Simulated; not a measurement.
# Pb2Sb2Cl2, PBE: a self-consistent calculation at fixed positions

Program: an electronic-structure code (development build), plane waves with its own PAW datasets. The cell is a known structure type with other elements put in, then strained and with its atoms displaced. It was generated, and needn't be a real material.

## Input

Lengths are in Å, energies in eV and positions fractional. Keys for the starting density, mixing and convergence are left out.

```yaml
crystal:
  lattice:
    - [4.527622, -0.073662, -0.013278]
    - [-0.073662, 4.345614, -0.059823]
    - [-0.02341, -0.10547, 7.878464]
  atoms:
    - { symbol: Pb, position: [0.233801, 0.240222, 0.184073] }
    - { symbol: Pb, position: [0.728496, 0.700268, 0.801532] }
    - { symbol: Sb, position: [0.175548, 0.701232, 0.021274] }
    - { symbol: Sb, position: [0.720375, 0.267959, 0.981699] }
    - { symbol: Cl, position: [0.254653, 0.234755, 0.665235] }
    - { symbol: Cl, position: [0.721967, 0.753804, 0.34698] }
kpoints:
  mp_grid: { grid: [4, 4, 3], shift: [0.5, 0.5, 0.0] }
magnetization:
  spin_polarized: false
scf:
  occupations: { method: fermi_dirac }
  lower_state_search: "off"
hamiltonian:
  pseudopotentials: { kind: paw }
  xc: pbe
basis:
  ecutwfc: 420
```

## Result

- Free energy: -38935.5188 eV per cell, -6489.2531 eV per atom (its zero depends on the PAW datasets)
- Energy extrapolated to zero smearing: -38935.4672 eV per cell
- Valence electrons: 72
- k-points at the start of the run: 24
- Spin: not polarised

Electrons near each atom are the smooth valence density's integral over a sphere (radii in Å: Pb 1.40, Sb 1.40, Cl 1.28). The spheres may overlap, only waves up to 11 Å⁻¹ are summed, and the values aren't ionic charges.

| Atom | Electrons |
|---|---|
| Pb 1 | 12.37 |
| Pb 2 | 12.33 |
| Sb 3 | 13.55 |
| Sb 4 | 13.55 |
| Cl 5 | 6.15 |
| Cl 6 | 6.13 |

Long-wave Fourier components of the smooth valence density, as its integral over the cell times exp(-iG·r), in electrons:

| h k l | d, Å | Re | Im |
|---|---|---|---|
| 0 0 1 | 7.876 | 29.0 | 0.41 |
| 1 0 0 | 4.526 | 1.64 | 0.93 |
| 0 1 0 | 4.343 | -6.49 | -0.89 |
| 0 0 2 | 3.938 | 3.05 | -1.31 |
| 1 0 -1 | 3.935 | 15.2 | 2.28 |
| 1 0 1 | 3.913 | -8.50 | -2.43 |
| 0 1 -1 | 3.848 | 1.05 | 0.93 |
| 0 1 1 | 3.760 | -11.5 | -4.23 |
| 1 -1 0 | 3.187 | 5.14 | -5.02 |
| 1 1 0 | 3.083 | -6.18 | 1.66 |
| 1 0 -2 | 2.981 | 23.1 | 3.53 |
| 1 -1 1 | 2.970 | -12.7 | -3.93 |
| 1 0 2 | 2.961 | -17.4 | -2.55 |
| 0 1 -2 | 2.958 | 9.50 | 0.89 |

This state isn't known to be the ground state.
